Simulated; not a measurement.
# LuF, r2SCAN: a self-consistent calculation at fixed positions

Program: an electronic-structure code (development build), plane waves with its own PAW datasets. The cell is a known structure type with other elements put in, then strained and with its atoms displaced. It was generated, and needn't be a real material.

## Input

Lengths are in Å, energies in eV and positions fractional. Keys for the starting density, mixing and convergence are left out.

```yaml
crystal:
  lattice:
    - [0.09728, 2.303727, 2.491677]
    - [2.244032, 0.097965, 2.490992]
    - [2.348056, 2.407066, -0.006059]
  atoms:
    - { symbol: Lu, position: [0.041548, 0.010397, 0.001313] }
    - { symbol: F, position: [0.525656, 0.603478, 0.3918] }
kpoints:
  mp_grid: { grid: [7, 7, 6], shift: [0.5, 0.5, 0.5] }
magnetization:
  spin_polarized: false
scf:
  occupations: { method: methfessel_paxton, width: 0.1679 }
  lower_state_search: "off"
hamiltonian:
  pseudopotentials: { kind: paw }
  xc: r2scan
basis:
  ecutwfc: 500
```

## Result

- Free energy: -15553.4405 eV per cell, -7776.7203 eV per atom (its zero depends on the PAW datasets)
- Energy extrapolated to zero smearing: -15553.4406 eV per cell
- Valence electrons: 32
- k-points at the start of the run: 147
- Spin: not polarised

Electrons near each atom are the smooth valence density's integral over a sphere (radii in Å: Lu 1.40, F 0.96). The spheres may overlap, only waves up to 11 Å⁻¹ are summed, and the values aren't ionic charges.

| Atom | Electrons |
|---|---|
| Lu 1 | 23.37 |
| F 2 | 6.87 |

Long-wave Fourier components of the smooth valence density, as its integral over the cell times exp(-iG·r), in electrons:

| h k l | d, Å | Re | Im |
|---|---|---|---|
| 0 0 1 | 2.792 | 12.5 | -3.41 |
| 1 1 1 | 2.783 | 10.5 | -4.78 |
| 1 0 0 | 2.619 | 10.3 | -3.28 |
| 0 1 0 | 2.618 | 11.8 | 2.03 |
| 1 1 0 | 2.494 | 17.7 | -8.36 |
| 1 0 1 | 2.300 | 17.7 | -1.53 |
| 0 1 1 | 2.241 | 18.3 | -0.90 |
| 0 1 -1 | 1.692 | 11.1 | -3.81 |
| 2 1 1 | 1.689 | 11.7 | -6.70 |
| 1 1 2 | 1.681 | 12.4 | -1.70 |
| 1 0 -1 | 1.669 | 12.0 | -4.96 |
| 1 2 1 | 1.665 | 11.6 | -6.19 |
| 1 -1 0 | 1.538 | 11.2 | -0.39 |
| 1 1 -1 | 1.493 | 7.82 | 0.01 |

This state isn't known to be the ground state.
